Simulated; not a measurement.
# Na5OsCoO2, r2SCAN: a self-consistent calculation at fixed positions

Program: an electronic-structure code (development build), plane waves with its own PAW datasets. The cell is a known structure type with other elements put in, at an estimated volume. It was generated, and needn't be a real material.

## Input

Lengths are in Å, energies in eV and positions fractional. Keys for the starting density, mixing and convergence are left out.

```yaml
crystal:
  lattice:
    - [4.472307, 0.0, 0.0]
    - [0.0, 4.472307, 0.0]
    - [0.0, 0.0, 7.835802]
  atoms:
    - { symbol: Na, position: [0.0, 0.0, 0.5] }
    - { symbol: Os, position: [0.5, 0.5, 0.5] }
    - { symbol: Na, position: [0.0, 0.5, 0.2558] }
    - { symbol: Na, position: [0.5, 0.0, 0.2558] }
    - { symbol: Na, position: [0.0, 0.5, 0.7442] }
    - { symbol: Na, position: [0.5, 0.0, 0.7442] }
    - { symbol: Co, position: [0.0, 0.0, 0.0] }
    - { symbol: O, position: [0.0, 0.0, 0.2187] }
    - { symbol: O, position: [0.0, 0.0, 0.7813] }
kpoints:
  mp_grid: { grid: [4, 4, 3], shift: [0.0, 0.0, 0.5] }
magnetization:
  spin_polarized: false
scf:
  occupations: { method: methfessel_paxton, width: 0.0972 }
  lower_state_search: "off"
hamiltonian:
  pseudopotentials: { kind: paw }
  xc: r2scan
basis:
  ecutwfc: 500
```

## Result

- Free energy: -25104.0710 eV per cell, -2789.3412 eV per atom (its zero depends on the PAW datasets)
- Energy extrapolated to zero smearing: -25104.0705 eV per cell
- Valence electrons: 90
- k-points at the start of the run: 12
- Spin: not polarised

Electrons near each atom are the smooth valence density's integral over a sphere (radii in Å: Na 1.40, Os 1.40, Co 1.39, O 0.95). The spheres may overlap, only waves up to 11 Å⁻¹ are summed, and the values aren't ionic charges.

| Atom | Electrons |
|---|---|
| Na 1 | 8.54 |
| Os 2 | 14.67 |
| Na 3 | 8.51 |
| Na 4 | 8.51 |
| Na 5 | 8.51 |
| Na 6 | 8.51 |
| Co 7 | 17.69 |
| O 8 | 5.74 |
| O 9 | 5.74 |

Long-wave Fourier components of the smooth valence density, as its integral over the cell times exp(-iG·r), in electrons:

| h k l | d, Å | Re | Im |
|---|---|---|---|
| 0 0 1 | 7.836 | -6.06 | 0.00 |
| 0 1 0 | 4.472 | 20.6 | 0.00 |
| 1 0 0 | 4.472 | 20.6 | 0.00 |
| 0 0 2 | 3.918 | -5.91 | 0.00 |
| 0 1 1 | 3.884 | 20.1 | 0.00 |
| 0 1 -1 | 3.884 | 20.1 | 0.00 |
| 1 0 1 | 3.884 | 20.1 | 0.00 |
| 1 0 -1 | 3.884 | 20.1 | 0.00 |
| 1 1 0 | 3.162 | 11.4 | 0.00 |
| 1 -1 0 | 3.162 | 11.4 | 0.00 |
| 0 1 2 | 2.947 | 1.83 | 0.00 |
| 0 1 -2 | 2.947 | 1.83 | 0.00 |
| 1 0 2 | 2.947 | 1.83 | 0.00 |
| 1 0 -2 | 2.947 | 1.83 | 0.00 |

This state isn't known to be the ground state.
